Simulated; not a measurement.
# As8Pr4Ag4, r2SCAN: a self-consistent calculation at fixed positions

Program: an electronic-structure code (development build), plane waves with its own PAW datasets. The cell is strained, with displaced atoms. It was generated, and needn't be a real material.

## Input

Lengths are in Å, energies in eV and positions fractional. Keys for the starting density, mixing and convergence are left out.

```yaml
crystal:
  lattice:
    - [21.133266, 0.011407, -0.010738]
    - [0.002174, 4.019635, 0.010258]
    - [-0.002078, 0.010415, 4.070447]
  atoms:
    - { symbol: As, position: [0.012052, 0.32979, 0.270517] }
    - { symbol: As, position: [0.485205, 0.710921, 0.720612] }
    - { symbol: As, position: [0.49589, 0.276484, 0.301971] }
    - { symbol: As, position: [0.004404, 0.764972, 0.739718] }
    - { symbol: Pr, position: [0.12124, 0.283756, 0.697036] }
    - { symbol: Pr, position: [0.394147, 0.767558, 0.182926] }
    - { symbol: Pr, position: [0.610403, 0.232593, 0.748995] }
    - { symbol: Pr, position: [0.878259, 0.6858, 0.205991] }
    - { symbol: Ag, position: [0.246807, 0.162891, 0.22712] }
    - { symbol: Ag, position: [0.255838, 0.754081, 0.609186] }
    - { symbol: Ag, position: [0.734054, 0.235163, 0.223317] }
    - { symbol: Ag, position: [0.755107, 0.760298, 0.705854] }
    - { symbol: As, position: [0.341703, 0.268213, 0.659721] }
    - { symbol: As, position: [0.154789, 0.76173, 0.305998] }
    - { symbol: As, position: [0.834793, 0.295602, 0.735616] }
    - { symbol: As, position: [0.661749, 0.603291, 0.246936] }
kpoints:
  mp_grid: { grid: [1, 5, 5], shift: [0.0, 0.0, 0.0] }
magnetization:
  spin_polarized: false
scf:
  occupations: { method: fermi_dirac, width: 0.0598 }
  lower_state_search: standard
hamiltonian:
  pseudopotentials: { kind: paw }
  xc: r2scan
basis:
  ecutwfc: 500
```

## Result

- Free energy: -97130.6110 eV per cell, -6070.6632 eV per atom (its zero depends on the PAW datasets)
- Energy extrapolated to zero smearing: -97130.3030 eV per cell
- Valence electrons: 248
- k-points at the start of the run: 13
- Spin: not polarised

Electrons near each atom are the smooth valence density's integral over a sphere (radii in Å: As 1.40, Pr 1.40, Ag 1.40). The spheres may overlap, only waves up to 11 Å⁻¹ are summed, and the values aren't ionic charges.

| Atom | Electrons |
|---|---|
| As 1 | 13.99 |
| As 2 | 14.18 |
| As 3 | 14.12 |
| As 4 | 13.94 |
| Pr 5 | 10.54 |
| Pr 6 | 10.50 |
| Pr 7 | 10.44 |
| Pr 8 | 10.45 |
| Ag 9 | 18.35 |
| Ag 10 | 18.42 |
| Ag 11 | 18.43 |
| Ag 12 | 18.20 |
| As 13 | 14.17 |
| As 14 | 14.42 |
| As 15 | 14.33 |
| As 16 | 14.64 |

Long-wave Fourier components of the smooth valence density, as the integral over the cell of the density times exp(-iG·r), in electrons:

| h k l | d, Å | Re | Im |
|---|---|---|---|
| 1 0 0 | 21.133 | -2.98 | -2.39 |
| 2 0 0 | 10.567 | -33.9 | -2.11 |
| 3 0 0 | 7.044 | 0.12 | -12.5 |
| 4 0 0 | 5.283 | 44.9 | 3.43 |
| 5 0 0 | 4.227 | -2.85 | -14.4 |
| 0 0 1 | 4.070 | -28.0 | -5.86 |
| 0 1 0 | 4.020 | -15.2 | -1.20 |
| 1 0 -1 | 3.998 | 6.29 | 16.3 |
| 1 0 1 | 3.996 | -3.41 | 18.6 |
| 1 1 0 | 3.950 | 5.60 | -10.8 |
| 1 -1 0 | 3.948 | -5.35 | -22.3 |
| 2 0 -1 | 3.800 | 27.2 | -2.63 |
| 2 0 1 | 3.797 | -11.4 | 7.49 |
| 2 1 0 | 3.758 | -11.8 | 3.50 |

This state isn't known to be the ground state. Spin polarisation was switched off, and a magnetic state may lie much lower.
